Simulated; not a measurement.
# Ho2S4Rb2, PBEsol: a self-consistent calculation at fixed positions

Program: an electronic-structure code (development build), plane waves with its own PAW datasets. The cell is a known structure type with other elements put in, at an estimated volume. It was generated, and needn't be a real material.

## Input

Lengths are in Å, energies in eV and positions fractional. Keys for the starting density, mixing and convergence are left out.

```yaml
crystal:
  lattice:
    - [8.282476, 0.0, 0.0]
    - [-2.070619, 3.586424, 0.0]
    - [-2.070619, 1.195475, 7.488106]
  atoms:
    - { symbol: Ho, position: [0.25, 0.5, 0.5], spin: 4.0 }
    - { symbol: Ho, position: [0.75, 0.5, 0.5], spin: 4.0 }
    - { symbol: S, position: [0.11645, 0.7671, 0.6987] }
    - { symbol: S, position: [0.61645, 0.7671, 0.6987] }
    - { symbol: S, position: [0.38355, 0.2329, 0.3013] }
    - { symbol: S, position: [0.88355, 0.2329, 0.3013] }
    - { symbol: Rb, position: [0.0, 0.0, 0.0] }
    - { symbol: Rb, position: [0.5, 0.0, 0.0] }
kpoints:
  mp_grid: { grid: [3, 5, 3], shift: [0.5, 0.5, 0.0] }
magnetization:
  spin_polarized: true
  magnetic_field: -95.65
scf:
  occupations: { method: cold, width: 0.0607 }
hamiltonian:
  pseudopotentials: { kind: paw }
  xc: pbesol
basis:
  ecutwfc: 420
```

## Result

- Free energy: -32403.4950 eV per cell, -4050.4369 eV per atom (its zero depends on the PAW datasets)
- Energy extrapolated to zero smearing: -32403.4950 eV per cell
- Valence electrons: 84
- k-points at the start of the run: 23
- Spin: collinear
- Total spin moment of the cell: about -8.0 μB

Electrons near each atom are the smooth valence density's integral over a sphere (radii in Å: Ho 1.40, S 1.32, Rb 1.40). The spheres may overlap, only waves up to 11 Å⁻¹ are summed, and the values aren't ionic charges. The spin moments are the program's own, from other spheres that don't overlap.

| Atom | Electrons | Spin moment, μB |
|---|---|---|
| Ho 1 | 18.73 | -3.79 |
| Ho 2 | 18.73 | -3.79 |
| S 3 | 5.31 | -0.07 |
| S 4 | 5.31 | -0.07 |
| S 5 | 5.31 | -0.07 |
| S 6 | 5.31 | -0.07 |
| Rb 7 | 7.48 | 0.00 |
| Rb 8 | 7.48 | 0.00 |

Long-wave Fourier components of the smooth valence density, as its integral over the cell times exp(-iG·r), in electrons:

| h k l | d, Å | Re | Im |
|---|---|---|---|
| 0 0 1 | 7.488 | -29.7 | 0.00 |
| 0 0 2 | 3.744 | 29.4 | 0.00 |
| 0 1 0 | 3.542 | -18.1 | 0.00 |
| 2 -1 -1 | 3.542 | -18.1 | 0.00 |
| 2 0 0 | 3.542 | -18.1 | 0.00 |
| 0 1 1 | 3.417 | 26.0 | 0.00 |
| 2 -1 0 | 3.417 | 26.0 | 0.00 |
| 2 0 -1 | 3.417 | 26.0 | 0.00 |
| 0 1 -1 | 3.023 | 45.3 | 0.00 |
| 2 -1 -2 | 3.023 | 45.3 | 0.00 |
| 2 0 1 | 3.023 | 45.3 | 0.00 |
| 0 1 2 | 2.803 | -13.3 | 0.00 |
| 2 -1 1 | 2.803 | -13.3 | 0.00 |
| 2 0 -2 | 2.803 | -13.3 | 0.00 |

This state isn't known to be the ground state. An open f shell has many self-consistent states, and a run often ends in a higher one.
